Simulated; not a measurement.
# O2Cl2Ti2, HSE06: a self-consistent calculation at fixed positions

Program: an electronic-structure code (development build), plane waves with its own PAW datasets. The cell matches entry 1534961 of the Crystallography Open Database, at 1.003 times its volume per atom.

## Input

Lengths are in Å, energies in eV and positions fractional. Keys for the starting density, mixing and convergence are left out.

```yaml
crystal:
  lattice:
    - [3.790075, 0.0, 0.0]
    - [0.0, 3.364617, 0.0]
    - [0.0, 0.0, 8.053658]
  atoms:
    - { symbol: O, position: [0.75, 0.75, 0.9446] }
    - { symbol: O, position: [0.25, 0.25, 0.0554] }
    - { symbol: Cl, position: [0.25, 0.25, 0.66804] }
    - { symbol: Cl, position: [0.75, 0.75, 0.33196] }
    - { symbol: Ti, position: [0.25, 0.75, 0.88068], spin: 1.0 }
    - { symbol: Ti, position: [0.75, 0.25, 0.11932], spin: 1.0 }
kpoints:
  mp_grid: { grid: [5, 5, 3], shift: [0, 0, 0] }
magnetization:
  spin_polarized: true
scf:
  occupations: { method: fermi_dirac }
hamiltonian:
  pseudopotentials: { kind: paw }
  xc: hse06
basis:
  ecutwfc: 420
```

## Result

- Free energy: -8303.1395 eV per cell, -1383.8566 eV per atom (its zero depends on the PAW datasets)
- Energy extrapolated to zero smearing: -8303.1395 eV per cell
- Valence electrons: 50
- k-points at the start of the run: 18
- Spin: collinear
- Total spin moment of the cell: about 2.0 μB

Electrons near each atom are the smooth valence density's integral over a sphere (radii in Å: O 0.95, Cl 1.28, Ti 1.40). The spheres may overlap, only waves up to 11 Å⁻¹ are summed, and the values aren't ionic charges. The spin moments are the program's own, from other spheres that don't overlap.

| Atom | Electrons | Spin moment, μB |
|---|---|---|
| O 1 | 5.81 | -0.01 |
| O 2 | 5.81 | -0.01 |
| Cl 3 | 6.30 | 0.01 |
| Cl 4 | 6.30 | 0.01 |
| Ti 5 | 11.25 | 0.70 |
| Ti 6 | 11.25 | 0.70 |

Long-wave Fourier components of the smooth valence density, as its integral over the cell times exp(-iG·r), in electrons:

| h k l | d, Å | Re | Im |
|---|---|---|---|
| 0 0 1 | 8.054 | 20.5 | 0.00 |
| 0 0 2 | 4.027 | 4.22 | 0.00 |
| 1 0 1 | 3.429 | 14.7 | 0.00 |
| 1 0 -1 | 3.429 | -14.7 | 0.00 |
| 0 1 1 | 3.105 | -6.66 | 0.00 |
| 0 1 -1 | 3.105 | 6.66 | 0.00 |
| 1 0 2 | 2.760 | 2.80 | 0.00 |
| 1 0 -2 | 2.760 | -2.80 | 0.00 |
| 0 0 3 | 2.685 | 1.93 | 0.00 |
| 0 1 2 | 2.582 | -22.4 | 0.00 |
| 0 1 -2 | 2.582 | 22.4 | 0.00 |
| 1 1 0 | 2.516 | -0.67 | 0.00 |
| 1 -1 0 | 2.516 | 0.67 | 0.00 |
| 1 1 1 | 2.402 | 3.83 | 0.00 |

This state isn't known to be the ground state. A hybrid can settle in a wrong state on a partly filled d or f shell, so these values are doubtful.
